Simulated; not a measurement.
# Gd5Se5, a composed functional +U: a self-consistent calculation at fixed positions

Program: an electronic-structure code (development build), plane waves with its own PAW datasets. The cell is a slab in vacuum. It was generated, and needn't be a real material.

## Input

Lengths are in Å, energies in eV and positions fractional. Keys for the starting density, mixing and convergence are left out.

```yaml
crystal:
  lattice:
    - [4.265761, 0.0, 0.0]
    - [-0.308337, -5.694214, 0.0]
    - [0.0, 0.0, 25.3621092]
  atoms:
    - { symbol: Gd, position: [0.224879, 0.257972, 0.33514563], spin: 7.0 }
    - { symbol: Gd, position: [0.752987, 0.737009, 0.41409583], spin: 7.0 }
    - { symbol: Gd, position: [0.280591, 0.236556, 0.4955792], spin: 7.0 }
    - { symbol: Gd, position: [0.82177, 0.725942, 0.57971526], spin: 7.0 }
    - { symbol: Gd, position: [0.306693, 0.237477, 0.65636087], spin: 7.0 }
    - { symbol: Se, position: [0.270738, 0.750621, 0.33582226] }
    - { symbol: Se, position: [0.778126, 0.21651, 0.42079571] }
    - { symbol: Se, position: [0.26959, 0.711789, 0.49495709] }
    - { symbol: Se, position: [0.78984, 0.266301, 0.57139021] }
    - { symbol: Se, position: [0.315369, 0.731926, 0.66485437] }
kpoints:
  mp_grid: { grid: [4, 3, 1], shift: [0.0, 0.0, 0.0] }
magnetization:
  spin_polarized: true
scf:
  occupations: { method: methfessel_paxton, width: 0.04 }
hamiltonian:
  pseudopotentials: { kind: paw }
  xc: { exchange: rpbe, correlation: lyp }
  hubbard:
    projectors: all-electron-ortho-atomic
    sites: [{ species: Gd, l: f, u_eff: 5.54 }]
efield:
  axis: 3
  dipole_correction: true
basis:
  ecutwfc: 420
```

## Result

- Free energy: -74063.6851 eV per cell, -7406.3685 eV per atom (its zero depends on the PAW datasets)
- Energy extrapolated to zero smearing: -74063.6850 eV per cell
- Valence electrons: 170
- k-points at the start of the run: 7
- Spin: collinear
- Total spin moment of the cell: about 38.2 μB

Electrons near each atom are the smooth valence density's integral over a sphere (radii in Å: Gd 1.40, Se 1.40). The spheres may overlap, only waves up to 11 Å⁻¹ are summed, and the values aren't ionic charges. The spin moments are the program's own, from other spheres that don't overlap.

| Atom | Electrons | Spin moment, μB |
|---|---|---|
| Gd 1 | 15.63 | 7.28 |
| Gd 2 | 15.72 | 7.09 |
| Gd 3 | 15.78 | 7.08 |
| Gd 4 | 15.74 | 7.08 |
| Gd 5 | 15.64 | 7.28 |
| Se 6 | 15.15 | -0.03 |
| Se 7 | 15.28 | -0.02 |
| Se 8 | 15.27 | -0.01 |
| Se 9 | 15.29 | -0.03 |
| Se 10 | 15.09 | -0.04 |

Long-wave Fourier components of the smooth valence density, as its integral over the cell times exp(-iG·r), in electrons:

| h k l | d, Å | Re | Im |
|---|---|---|---|
| 0 0 1 | 25.362 | -128 | -2.76 |
| 0 0 2 | 12.681 | 38.7 | 2.79 |
| 0 0 3 | 8.454 | 26.5 | -0.75 |
| 0 0 4 | 6.340 | -29.6 | -0.44 |
| 0 1 0 | 5.694 | -5.25 | -0.52 |
| 0 1 1 | 5.556 | 4.04 | -0.71 |
| 0 1 -1 | 5.556 | 4.69 | 3.86 |
| 0 1 2 | 5.195 | -3.37 | 0.40 |
| 0 1 -2 | 5.195 | -1.59 | -7.53 |
| 0 0 5 | 5.072 | -5.21 | -0.48 |
| 0 1 3 | 4.723 | 3.63 | -0.43 |
| 0 1 -3 | 4.723 | -1.43 | 8.99 |
| 1 0 0 | 4.260 | -2.01 | -25.5 |
| 0 1 4 | 4.237 | -3.07 | 1.59 |

This state isn't known to be the ground state.
